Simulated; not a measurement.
# Sr2F2W2P2, PBE: a self-consistent calculation at fixed positions

Program: an electronic-structure code (development build), plane waves with its own PAW datasets. The cell is a known structure type with other elements put in, then strained and with its atoms displaced. It was generated, and needn't be a real material.

## Input

Lengths are in Å, energies in eV and positions fractional. Keys for the starting density, mixing and convergence are left out.

```yaml
crystal:
  lattice:
    - [4.077547, -0.004978, -0.007035]
    - [-0.004978, 4.100651, 0.000824]
    - [-0.015724, 0.001843, 9.13761]
  atoms:
    - { symbol: Sr, position: [0.266966, 0.253617, 0.336094] }
    - { symbol: Sr, position: [0.722067, 0.740462, 0.660246] }
    - { symbol: F, position: [0.236385, 0.739965, 0.522024] }
    - { symbol: F, position: [0.750716, 0.257586, 0.496404] }
    - { symbol: W, position: [0.244162, 0.769934, 0.016534] }
    - { symbol: W, position: [0.769404, 0.259696, 0.004706] }
    - { symbol: P, position: [0.755203, 0.791734, 0.151181] }
    - { symbol: P, position: [0.248514, 0.291101, 0.82743] }
kpoints:
  mp_grid: { grid: [5, 5, 2], shift: [0.0, 0.0, 0.5] }
magnetization:
  spin_polarized: false
scf:
  occupations: { method: fermi_dirac }
  lower_state_search: "off"
hamiltonian:
  pseudopotentials: { kind: paw }
  xc: pbe
basis:
  ecutwfc: 420
```

## Result

- Free energy: -30993.8673 eV per cell, -3874.2334 eV per atom (its zero depends on the PAW datasets)
- Energy extrapolated to zero smearing: -30993.8125 eV per cell
- Valence electrons: 72
- k-points at the start of the run: 25
- Spin: not polarised

Electrons near each atom are the smooth valence density's integral over a sphere (radii in Å: Sr 1.40, F 0.96, W 1.40, P 1.39). The spheres may overlap, only waves up to 11 Å⁻¹ are summed, and the values aren't ionic charges.

| Atom | Electrons |
|---|---|
| Sr 1 | 8.02 |
| Sr 2 | 8.07 |
| F 3 | 6.72 |
| F 4 | 6.71 |
| W 5 | 12.55 |
| W 6 | 12.53 |
| P 7 | 5.15 |
| P 8 | 4.62 |

Long-wave Fourier components of the smooth valence density, as its integral over the cell times exp(-iG·r), in electrons:

| h k l | d, Å | Re | Im |
|---|---|---|---|
| 0 0 1 | 9.138 | 7.55 | -0.71 |
| 0 0 2 | 4.569 | 24.0 | -4.81 |
| 0 1 0 | 4.101 | -0.56 | -0.06 |
| 1 0 0 | 4.077 | 0.49 | -0.08 |
| 0 1 1 | 3.742 | -4.26 | -1.36 |
| 0 1 -1 | 3.741 | 7.47 | 1.68 |
| 1 0 -1 | 3.728 | 6.82 | 0.53 |
| 1 0 1 | 3.719 | -3.15 | -0.25 |
| 0 1 2 | 3.052 | 14.6 | -0.55 |
| 0 1 -2 | 3.051 | -14.3 | 1.00 |
| 1 0 -2 | 3.047 | -6.42 | 0.97 |
| 0 0 3 | 3.046 | 9.51 | -1.49 |
| 1 0 2 | 3.037 | 10.9 | 0.98 |
| 1 -1 0 | 2.895 | -12.7 | -0.05 |

This state isn't known to be the ground state.
